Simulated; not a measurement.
# Mg2Tl2Ca, a composed functional: a self-consistent calculation at fixed positions

Program: an electronic-structure code (development build), plane waves with its own PAW datasets. The cell is a known structure type with other elements put in, then strained and with its atoms displaced. It was generated, and needn't be a real material.

## Input

Lengths are in Å, energies in eV and positions fractional. Keys for the starting density, mixing and convergence are left out.

```yaml
crystal:
  lattice:
    - [2.326172, 4.009439, 0.000106]
    - [-2.32233, 4.007221, -0.001681]
    - [0.002902, -0.001477, 7.550174]
  atoms:
    - { symbol: Mg, position: [0.302922, 0.364305, 0.636815] }
    - { symbol: Mg, position: [0.668085, 0.659381, 0.358482] }
    - { symbol: Tl, position: [0.369334, 0.287716, 0.238812] }
    - { symbol: Tl, position: [0.677548, 0.652024, 0.736633] }
    - { symbol: Ca, position: [0.977119, 0.997404, 0.996719] }
kpoints:
  mp_grid: { grid: [5, 5, 3], shift: [0.5, 0.5, 0.5] }
magnetization:
  spin_polarized: false
scf:
  occupations: { method: gaussian, width: 0.0721 }
  lower_state_search: "off"
hamiltonian:
  pseudopotentials: { kind: paw }
  xc: { exchange: r2scan, correlation: pbe }
basis:
  ecutwfc: 500
```

## Result

- Free energy: -28587.7902 eV per cell, -5717.5580 eV per atom (its zero depends on the PAW datasets)
- Energy extrapolated to zero smearing: -28587.7851 eV per cell
- Valence electrons: 56
- k-points at the start of the run: 38
- Spin: not polarised

Electrons near each atom are the smooth valence density's integral over a sphere (radii in Å: Mg 1.40, Tl 1.40, Ca 1.40). The spheres may overlap, only waves up to 11 Å⁻¹ are summed, and the values aren't ionic charges.

| Atom | Electrons |
|---|---|
| Mg 1 | 8.94 |
| Mg 2 | 8.93 |
| Tl 3 | 11.44 |
| Tl 4 | 11.46 |
| Ca 5 | 8.35 |

Long-wave Fourier components of the smooth valence density, as its integral over the cell times exp(-iG·r), in electrons:

| h k l | d, Å | Re | Im |
|---|---|---|---|
| 0 0 1 | 7.550 | -3.26 | 0.00 |
| 1 0 0 | 4.023 | -9.77 | 1.89 |
| 0 1 0 | 4.020 | -9.94 | -0.55 |
| 1 1 0 | 4.008 | -10.1 | 0.57 |
| 0 0 2 | 3.775 | -13.1 | -2.46 |
| 1 0 1 | 3.551 | 7.36 | 3.53 |
| 1 0 -1 | 3.550 | 12.7 | -2.75 |
| 0 1 -1 | 3.549 | 17.5 | 1.98 |
| 0 1 1 | 3.547 | 7.11 | -4.59 |
| 1 1 -1 | 3.541 | 7.14 | 1.40 |
| 1 1 1 | 3.540 | 14.5 | 2.62 |
| 1 0 2 | 2.753 | 1.19 | -0.33 |
| 0 1 -2 | 2.753 | 22.2 | -1.23 |
| 1 0 -2 | 2.752 | 24.8 | -0.73 |

This state isn't known to be the ground state.
